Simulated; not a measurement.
# Au2Rb2Se2, PBE: a self-consistent calculation at fixed positions

Program: an electronic-structure code (development build), plane waves with its own PAW datasets. The cell is strained, with displaced atoms. It was generated, and needn't be a real material.

## Input

Lengths are in Å, energies in eV and positions fractional. Keys for the starting density, mixing and convergence are left out.

```yaml
crystal:
  lattice:
    - [3.329456, 4.093142, 0.002194]
    - [3.3449, -4.105713, 0.000642]
    - [-0.002821, -0.001256, -6.622817]
  atoms:
    - { symbol: Au, position: [0.997047, 0.051486, 0.99636] }
    - { symbol: Au, position: [0.987038, 0.034558, 0.492541] }
    - { symbol: Rb, position: [0.323355, 0.627887, 0.718256] }
    - { symbol: Rb, position: [0.610498, 0.386244, 0.226808] }
    - { symbol: Se, position: [0.826279, 0.16155, 0.744222] }
    - { symbol: Se, position: [0.168704, 0.804004, 0.267417] }
kpoints:
  mp_grid: { grid: [4, 4, 3], shift: [0.0, 0.0, 0.5] }
magnetization:
  spin_polarized: false
scf:
  occupations: { method: methfessel_paxton, width: 0.0119 }
  lower_state_search: "off"
hamiltonian:
  pseudopotentials: { kind: paw }
  xc: pbe
basis:
  ecutwfc: 420
```

## Result

- Free energy: -43772.3113 eV per cell, -7295.3852 eV per atom (its zero depends on the PAW datasets)
- Energy extrapolated to zero smearing: -43772.3113 eV per cell
- Valence electrons: 88
- k-points at the start of the run: 26
- Spin: not polarised

Electrons near each atom are the smooth valence density's integral over a sphere (radii in Å: Au 1.40, Rb 1.40, Se 1.40). The spheres may overlap, only waves up to 11 Å⁻¹ are summed, and the values aren't ionic charges.

| Atom | Electrons |
|---|---|
| Au 1 | 18.31 |
| Au 2 | 18.46 |
| Rb 3 | 7.49 |
| Rb 4 | 7.47 |
| Se 5 | 16.46 |
| Se 6 | 15.34 |

Long-wave Fourier components of the smooth valence density, as the integral over the cell of the density times exp(-iG·r), in electrons:

| h k l | d, Å | Re | Im |
|---|---|---|---|
| 0 0 1 | 6.623 | -2.51 | -0.42 |
| 0 1 0 | 5.186 | 33.2 | -6.78 |
| 1 0 0 | 5.167 | 37.1 | 0.08 |
| 1 -1 0 | 4.099 | 11.3 | 10.2 |
| 0 1 -1 | 4.084 | -16.2 | -6.34 |
| 0 1 1 | 4.082 | 14.3 | -1.22 |
| 1 0 -1 | 4.075 | 13.0 | 0.28 |
| 1 0 1 | 4.072 | -14.9 | 2.61 |
| 1 -1 -1 | 3.486 | 29.8 | 0.45 |
| 1 -1 1 | 3.485 | -27.0 | -1.41 |
| 1 1 0 | 3.337 | 56.7 | -1.21 |
| 0 0 2 | 3.311 | -6.51 | 0.29 |
| 1 1 -1 | 2.981 | -2.04 | -2.10 |
| 1 1 1 | 2.979 | -2.26 | -2.63 |

This state isn't known to be the ground state.
